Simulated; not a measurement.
# AlAg2Tm, PBE: a self-consistent calculation at fixed positions

Program: an electronic-structure code (development build), plane waves with its own PAW datasets. The cell is a known structure type with other elements put in, then strained and with its atoms displaced. It was generated, and needn't be a real material.

## Input

Lengths are in Å, energies in eV and positions fractional. Keys for the starting density, mixing and convergence are left out.

```yaml
crystal:
  lattice:
    - [-0.057673, 3.253279, 3.202116]
    - [3.047, -0.031641, 3.176085]
    - [3.060734, 3.240981, -0.045375]
  atoms:
    - { symbol: Al, position: [0.024763, 0.003622, 0.996587] }
    - { symbol: Ag, position: [0.276385, 0.252395, 0.233593] }
    - { symbol: Ag, position: [0.738585, 0.759523, 0.760862] }
    - { symbol: Tm, position: [0.508763, 0.493043, 0.494161] }
kpoints:
  mp_grid: { grid: [5, 5, 5], shift: [0.0, 0.5, 0.0] }
magnetization:
  spin_polarized: false
scf:
  occupations: { method: fermi_dirac }
  lower_state_search: "off"
hamiltonian:
  pseudopotentials: { kind: paw }
  xc: pbe
basis:
  ecutwfc: 420
```

## Result

- Free energy: -28629.8237 eV per cell, -7157.4559 eV per atom (its zero depends on the PAW datasets)
- Energy extrapolated to zero smearing: -28629.6197 eV per cell
- Valence electrons: 64
- k-points at the start of the run: 63
- Spin: not polarised

Electrons near each atom are the smooth valence density's integral over a sphere (radii in Å: Al 1.40, Ag 1.40, Tm 1.40). The spheres may overlap, only waves up to 11 Å⁻¹ are summed, and the values aren't ionic charges.

| Atom | Electrons |
|---|---|
| Al 1 | 2.28 |
| Ag 2 | 18.41 |
| Ag 3 | 18.41 |
| Tm 4 | 21.24 |

Long-wave Fourier components of the smooth valence density, as its integral over the cell times exp(-iG·r), in electrons:

| h k l | d, Å | Re | Im |
|---|---|---|---|
| 1 0 0 | 3.714 | -20.0 | 0.96 |
| 0 0 1 | 3.694 | -14.1 | -0.58 |
| 0 1 0 | 3.671 | -15.9 | -0.82 |
| 1 1 1 | 3.623 | -16.1 | -0.62 |
| 1 0 1 | 3.263 | -9.43 | 0.38 |
| 1 1 0 | 3.211 | -9.16 | 1.91 |
| 0 1 1 | 3.082 | -9.02 | 1.80 |
| 0 1 -1 | 2.296 | 32.7 | -0.99 |
| 2 1 1 | 2.281 | 32.3 | -2.59 |
| 1 -1 0 | 2.256 | 32.0 | -1.45 |
| 1 0 -1 | 2.249 | 31.6 | -2.39 |
| 1 1 2 | 2.225 | 31.6 | -0.14 |
| 1 2 1 | 2.199 | 31.2 | -1.07 |
| 2 0 1 | 1.963 | -9.08 | 0.69 |

This state isn't known to be the ground state.
